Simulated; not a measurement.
# Cl4Rb2Ti, RPBE: a self-consistent calculation at fixed positions

Program: an electronic-structure code (development build), plane waves with its own PAW datasets. The cell is a known structure type with other elements put in, at an estimated volume. It was generated, and needn't be a real material.

## Input

Lengths are in Å, energies in eV and positions fractional. Keys for the starting density, mixing and convergence are left out.

```yaml
crystal:
  lattice:
    - [0.0, 5.02843548, 0.0]
    - [5.02843548, 0.0, 0.0]
    - [2.51421724, 2.51421724, -8.03553957]
  atoms:
    - { symbol: Cl, position: [0.1546, 0.1546, 0.6908] }
    - { symbol: Cl, position: [0.8454, 0.8454, 0.3092] }
    - { symbol: Rb, position: [0.3551, 0.3551, 0.2898] }
    - { symbol: Rb, position: [0.6449, 0.6449, 0.7102] }
    - { symbol: Cl, position: [0.5, 0.0, 0.0] }
    - { symbol: Cl, position: [0.0, 0.5, 0.0] }
    - { symbol: Ti, position: [0.0, 0.0, 0.0] }
kpoints:
  mp_grid: { grid: [4, 4, 3], shift: [0.5, 0.5, 0.5] }
magnetization:
  spin_polarized: false
scf:
  occupations: { method: gaussian, width: 0.1713 }
  lower_state_search: "off"
hamiltonian:
  pseudopotentials: { kind: paw }
  xc: rpbe
basis:
  ecutwfc: 420
```

## Result

- Free energy: -13396.6412 eV per cell, -1913.8059 eV per atom (its zero depends on the PAW datasets)
- Energy extrapolated to zero smearing: -13396.5840 eV per cell
- Valence electrons: 58
- k-points at the start of the run: 16
- Spin: not polarised

Electrons near each atom are the smooth valence density's integral over a sphere (radii in Å: Cl 1.28, Rb 1.40, Ti 1.40). The spheres may overlap, only waves up to 11 Å⁻¹ are summed, and the values aren't ionic charges.

| Atom | Electrons |
|---|---|
| Cl 1 | 6.27 |
| Cl 2 | 6.27 |
| Rb 3 | 7.46 |
| Rb 4 | 7.46 |
| Cl 5 | 6.30 |
| Cl 6 | 6.30 |
| Ti 7 | 10.82 |

Long-wave Fourier components of the smooth valence density, as its integral over the cell times exp(-iG·r), in electrons:

| h k l | d, Å | Re | Im |
|---|---|---|---|
| 0 0 1 | 8.036 | 15.3 | 0.00 |
| 0 1 0 | 4.799 | 7.92 | 0.00 |
| 0 1 1 | 4.799 | 7.92 | 0.00 |
| 1 0 0 | 4.799 | 7.92 | 0.00 |
| 1 0 1 | 4.799 | 7.92 | 0.00 |
| 0 0 2 | 4.018 | 1.33 | 0.00 |
| 0 1 2 | 3.666 | 9.02 | 0.00 |
| 0 1 -1 | 3.666 | 9.02 | 0.00 |
| 1 0 2 | 3.666 | 9.02 | 0.00 |
| 1 0 -1 | 3.666 | 9.02 | 0.00 |
| 1 1 1 | 3.556 | 18.3 | 0.00 |
| 1 -1 0 | 3.556 | 18.3 | 0.00 |
| 1 1 0 | 3.252 | -5.34 | 0.00 |
| 1 1 2 | 3.252 | -5.34 | 0.00 |

This state isn't known to be the ground state.
